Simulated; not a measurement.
# Na8O6Au2, a composed functional: a self-consistent calculation at fixed positions

Program: an electronic-structure code (development build), plane waves with its own PAW datasets. The cell is a known structure type with other elements put in, at an estimated volume. It was generated, and needn't be a real material.

## Input

Lengths are in Å, energies in eV and positions fractional. Keys for the starting density, mixing and convergence are left out.

```yaml
crystal:
  lattice:
    - [0.0, 5.814441, 0.0]
    - [5.559067, -2.907221, 0.0]
    - [3.339162, 0.0, -7.514]
  atoms:
    - { symbol: Na, position: [0.304, 0.294, 0.509] }
    - { symbol: Na, position: [0.99, 0.294, 0.009] }
    - { symbol: O, position: [0.335, 0.664, 0.87] }
    - { symbol: O, position: [0.329, 0.664, 0.37] }
    - { symbol: Na, position: [0.937, 0.566, 0.342] }
    - { symbol: Na, position: [0.629, 0.566, 0.842] }
    - { symbol: Au, position: [0.6627, 0.0234, 0.7082] }
    - { symbol: Au, position: [0.3607, 0.0234, 0.2082] }
    - { symbol: O, position: [0.915, 0.936, 0.654] }
    - { symbol: O, position: [0.021, 0.936, 0.154] }
    - { symbol: Na, position: [0.744, 0.846, 0.429] }
    - { symbol: Na, position: [0.102, 0.846, 0.929] }
    - { symbol: O, position: [0.679, 0.326, 0.641] }
    - { symbol: O, position: [0.647, 0.326, 0.141] }
    - { symbol: Na, position: [0.135, 0.694, 0.6] }
    - { symbol: Na, position: [0.559, 0.694, 0.1] }
kpoints:
  mp_grid: { grid: [4, 4, 3], shift: [0.0, 0.5, 0.5] }
magnetization:
  spin_polarized: false
scf:
  occupations: { method: fermi_dirac, width: 0.0396 }
  lower_state_search: "off"
hamiltonian:
  pseudopotentials: { kind: paw }
  xc:
    exchange: { pbe: { weight: 1.0, kappa: 1.002, mu: 0.2236 } }
    correlation: lda
basis:
  ecutwfc: 420
```

## Result

- Free energy: -41959.7621 eV per cell, -2622.4851 eV per atom (its zero depends on the PAW datasets)
- Energy extrapolated to zero smearing: -41959.7224 eV per cell
- Valence electrons: 146
- k-points at the start of the run: 16
- Spin: not polarised

Electrons near each atom are the smooth valence density's integral over a sphere (radii in Å: Na 1.40, O 0.95, Au 1.40). The spheres may overlap, only waves up to 11 Å⁻¹ are summed, and the values aren't ionic charges.

| Atom | Electrons |
|---|---|
| Na 1 | 8.50 |
| Na 2 | 8.50 |
| O 3 | 5.69 |
| O 4 | 5.69 |
| Na 5 | 8.72 |
| Na 6 | 8.72 |
| Au 7 | 18.83 |
| Au 8 | 18.83 |
| O 9 | 5.77 |
| O 10 | 5.77 |
| Na 11 | 8.44 |
| Na 12 | 8.44 |
| O 13 | 5.83 |
| O 14 | 5.83 |
| Na 15 | 8.38 |
| Na 16 | 8.38 |

Long-wave Fourier components of the smooth valence density, as its integral over the cell times exp(-iG·r), in electrons:

| h k l | d, Å | Re | Im |
|---|---|---|---|
| 0 1 0 | 5.080 | 15.5 | 18.5 |
| 1 -1 0 | 5.046 | -8.34 | -5.00 |
| 1 0 0 | 5.046 | -8.34 | 5.00 |
| 1 -1 -1 | 4.645 | 20.2 | -2.94 |
| 1 0 1 | 4.645 | -20.2 | -2.94 |
| 0 1 2 | 3.862 | -40.5 | -25.4 |
| 1 0 -1 | 3.846 | 15.5 | -4.02 |
| 1 -1 1 | 3.846 | -15.5 | -4.02 |
| 0 0 2 | 3.757 | -7.91 | -14.0 |
| 1 0 2 | 3.355 | 24.1 | -5.33 |
| 1 -1 -2 | 3.355 | 24.1 | 5.33 |
| 1 1 1 | 3.123 | -4.52 | -14.2 |
| 1 -2 -1 | 3.123 | 4.52 | -14.2 |
| 1 -2 0 | 2.926 | 4.62 | -4.69 |

This state isn't known to be the ground state.
